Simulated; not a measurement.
# K4I2Cu2, r2SCAN: a self-consistent calculation at fixed positions

Program: an electronic-structure code (development build), plane waves with its own PAW datasets. The cell is a known structure type with other elements put in, then strained and with its atoms displaced. It was generated, and needn't be a real material.

## Input

Lengths are in Å, energies in eV and positions fractional. Keys for the starting density, mixing and convergence are left out.

```yaml
crystal:
  lattice:
    - [7.60015, -0.003998, 0.002612]
    - [-0.002452, 4.658717, 0.002736]
    - [0.002742, 0.004614, 7.856435]
  atoms:
    - { symbol: K, position: [0.51156, 0.025191, 0.740263] }
    - { symbol: K, position: [0.000297, 0.500604, 0.767586] }
    - { symbol: K, position: [0.522379, 0.972402, 0.243526] }
    - { symbol: K, position: [0.010364, 0.508146, 0.259642] }
    - { symbol: I, position: [0.171122, 0.976053, 0.497149] }
    - { symbol: I, position: [0.343424, 0.524292, 0.020655] }
    - { symbol: Cu, position: [0.67737, 0.482676, 0.481657] }
    - { symbol: Cu, position: [0.858302, 0.9818, 0.007227] }
kpoints:
  mp_grid: { grid: [3, 4, 3], shift: [0.5, 0.0, 0.5] }
magnetization:
  spin_polarized: false
scf:
  occupations: { method: fermi_dirac }
  lower_state_search: "off"
hamiltonian:
  pseudopotentials: { kind: paw }
  xc: r2scan
basis:
  ecutwfc: 500
```

## Result

- Free energy: -34491.6629 eV per cell, -4311.4579 eV per atom (its zero depends on the PAW datasets)
- Energy extrapolated to zero smearing: -34491.6629 eV per cell
- Valence electrons: 108
- k-points at the start of the run: 19
- Spin: not polarised

Electrons near each atom are the smooth valence density's integral over a sphere (radii in Å: K 1.40, I 1.40, Cu 1.40). The spheres may overlap, only waves up to 11 Å⁻¹ are summed, and the values aren't ionic charges.

| Atom | Electrons |
|---|---|
| K 1 | 7.85 |
| K 2 | 7.87 |
| K 3 | 7.89 |
| K 4 | 7.89 |
| I 5 | 15.20 |
| I 6 | 15.20 |
| Cu 7 | 18.21 |
| Cu 8 | 18.22 |

Long-wave Fourier components of the smooth valence density, as its integral over the cell times exp(-iG·r), in electrons:

| h k l | d, Å | Re | Im |
|---|---|---|---|
| 0 0 1 | 7.856 | 0.20 | -5.31 |
| 1 0 0 | 7.600 | 2.30 | 5.02 |
| 1 0 1 | 5.464 | 5.12 | 0.04 |
| 1 0 -1 | 5.461 | 3.77 | -2.45 |
| 0 1 0 | 4.659 | -0.18 | 4.65 |
| 0 1 1 | 4.009 | 9.75 | 6.26 |
| 0 1 -1 | 4.005 | 4.76 | 1.18 |
| 1 -1 0 | 3.974 | 2.21 | -2.86 |
| 1 1 0 | 3.970 | 8.84 | 1.21 |
| 0 0 2 | 3.928 | 32.1 | 0.34 |
| 2 0 0 | 3.800 | -0.80 | 0.69 |
| 1 -1 -1 | 3.547 | 4.31 | 49.1 |
| 1 1 1 | 3.545 | -0.20 | 41.6 |
| 1 -1 1 | 3.545 | 8.96 | 45.0 |

This state isn't known to be the ground state.
